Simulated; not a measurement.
# CuBr, r2SCAN: a self-consistent calculation at fixed positions

Program: an electronic-structure code (development build), plane waves with its own PAW datasets. The cell is a known structure type with other elements put in, at an estimated volume. It was generated, and needn't be a real material.

## Input

Lengths are in Å, energies in eV and positions fractional. Keys for the starting density, mixing and convergence are left out.

```yaml
crystal:
  lattice:
    - [0.0, 2.746977, 2.746977]
    - [2.746977, 0.0, 2.746977]
    - [2.746977, 2.746977, 0.0]
  atoms:
    - { symbol: Cu, position: [0.25, 0.25, 0.25] }
    - { symbol: Br, position: [0.0, 0.0, 0.0] }
kpoints:
  mp_grid: { grid: [6, 6, 6], shift: [0.0, 0.0, 0.0] }
magnetization:
  spin_polarized: false
scf:
  occupations: { method: fermi_dirac }
  lower_state_search: "off"
hamiltonian:
  pseudopotentials: { kind: paw }
  xc: r2scan
basis:
  ecutwfc: 500
```

## Result

- Free energy: -9424.6975 eV per cell, -4712.3487 eV per atom (its zero depends on the PAW datasets)
- Energy extrapolated to zero smearing: -9424.6974 eV per cell
- Valence electrons: 26
- k-points at the start of the run: 16
- Spin: not polarised

Electrons near each atom are the smooth valence density's integral over a sphere (radii in Å: Cu 1.40, Br 1.40). The spheres may overlap, only waves up to 11 Å⁻¹ are summed, and the values aren't ionic charges.

| Atom | Electrons |
|---|---|
| Cu 1 | 18.70 |
| Br 2 | 6.31 |

Long-wave Fourier components of the smooth valence density, as its integral over the cell times exp(-iG·r), in electrons:

| h k l | d, Å | Re | Im |
|---|---|---|---|
| 0 0 1 | 3.172 | 3.13 | -15.0 |
| 0 1 0 | 3.172 | 3.13 | -15.0 |
| 1 0 0 | 3.172 | 3.13 | -15.0 |
| 1 1 1 | 3.172 | 3.13 | 15.0 |
| 0 1 1 | 2.747 | -11.7 | 0.00 |
| 1 0 1 | 2.747 | -11.7 | 0.00 |
| 1 1 0 | 2.747 | -11.7 | 0.00 |
| 0 1 -1 | 1.942 | 11.9 | 0.00 |
| 1 0 -1 | 1.942 | 11.9 | 0.00 |
| 1 1 2 | 1.942 | 11.9 | 0.00 |
| 1 2 1 | 1.942 | 11.9 | 0.00 |
| 1 -1 0 | 1.942 | 11.9 | 0.00 |
| 2 1 1 | 1.942 | 11.9 | 0.00 |
| 0 1 2 | 1.657 | 0.08 | 9.69 |

This state isn't known to be the ground state.
